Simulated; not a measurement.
# BiRbF6, r2SCAN: a self-consistent calculation at fixed positions

Program: an electronic-structure code (development build), plane waves with its own PAW datasets. The cell is a known structure type with other elements put in, at an estimated volume, with no exact symmetry. It was generated, and needn't be a real material.

## Input

Lengths are in Å, energies in eV and positions fractional. Keys for the starting density, mixing and convergence are left out.

```yaml
crystal:
  lattice:
    - [3.71121334, 2.21771755, 2.68700932]
    - [-3.79549973, 2.25339639, 2.78039636]
    - [-0.01124416, -4.12603855, 2.44155634]
  atoms:
    - { symbol: Bi, position: [0.991374, 0.005571, 0.99974] }
    - { symbol: Rb, position: [0.498793, 0.500644, 0.496933] }
    - { symbol: F, position: [0.718076, 0.780698, 0.099139] }
    - { symbol: F, position: [0.107171, 0.715276, 0.784663] }
    - { symbol: F, position: [0.784439, 0.100404, 0.716881] }
    - { symbol: F, position: [0.286054, 0.217444, 0.901337] }
    - { symbol: F, position: [0.895451, 0.286089, 0.21474] }
    - { symbol: F, position: [0.207715, 0.902893, 0.27484] }
kpoints:
  mp_grid: { grid: [4, 4, 4], shift: [0.5, 0.0, 0.5] }
magnetization:
  spin_polarized: false
scf:
  occupations: { method: gaussian, width: 0.1636 }
  lower_state_search: "off"
hamiltonian:
  pseudopotentials: { kind: paw }
  xc: r2scan
basis:
  ecutwfc: 500
```

## Result

- Free energy: -20546.5341 eV per cell, -2568.3168 eV per atom (its zero depends on the PAW datasets)
- Energy extrapolated to zero smearing: -20546.5341 eV per cell
- Valence electrons: 66
- k-points at the start of the run: 32
- Spin: not polarised

Electrons near each atom are the smooth valence density's integral over a sphere (radii in Å: Bi 1.40, Rb 1.40, F 0.96). The spheres may overlap, only waves up to 11 Å⁻¹ are summed, and the values aren't ionic charges.

| Atom | Electrons |
|---|---|
| Bi 1 | 14.87 |
| Rb 2 | 7.46 |
| F 3 | 6.81 |
| F 4 | 6.81 |
| F 5 | 6.91 |
| F 6 | 6.79 |
| F 7 | 6.86 |
| F 8 | 6.90 |

Long-wave Fourier components of the smooth valence density, as its integral over the cell times exp(-iG·r), in electrons:

| h k l | d, Å | Re | Im |
|---|---|---|---|
| 0 1 0 | 5.178 | 14.9 | -0.42 |
| 1 0 0 | 5.047 | 15.2 | 0.53 |
| 0 0 1 | 4.739 | 15.5 | -0.16 |
| 1 -1 0 | 3.752 | 11.8 | 0.53 |
| 0 1 -1 | 3.697 | 11.8 | -0.24 |
| 1 0 -1 | 3.671 | 11.2 | 0.54 |
| 1 1 0 | 3.490 | 15.9 | 0.34 |
| 0 1 1 | 3.325 | 15.0 | -0.08 |
| 1 0 1 | 3.273 | 15.1 | -0.11 |
| 1 1 -1 | 3.038 | 11.0 | 0.04 |
| 1 -1 -1 | 2.954 | 11.2 | 0.76 |
| 1 -1 1 | 2.930 | 9.80 | -0.22 |
| 1 1 1 | 2.628 | -21.0 | -0.10 |
| 0 2 0 | 2.589 | -5.18 | -0.58 |

This state isn't known to be the ground state.
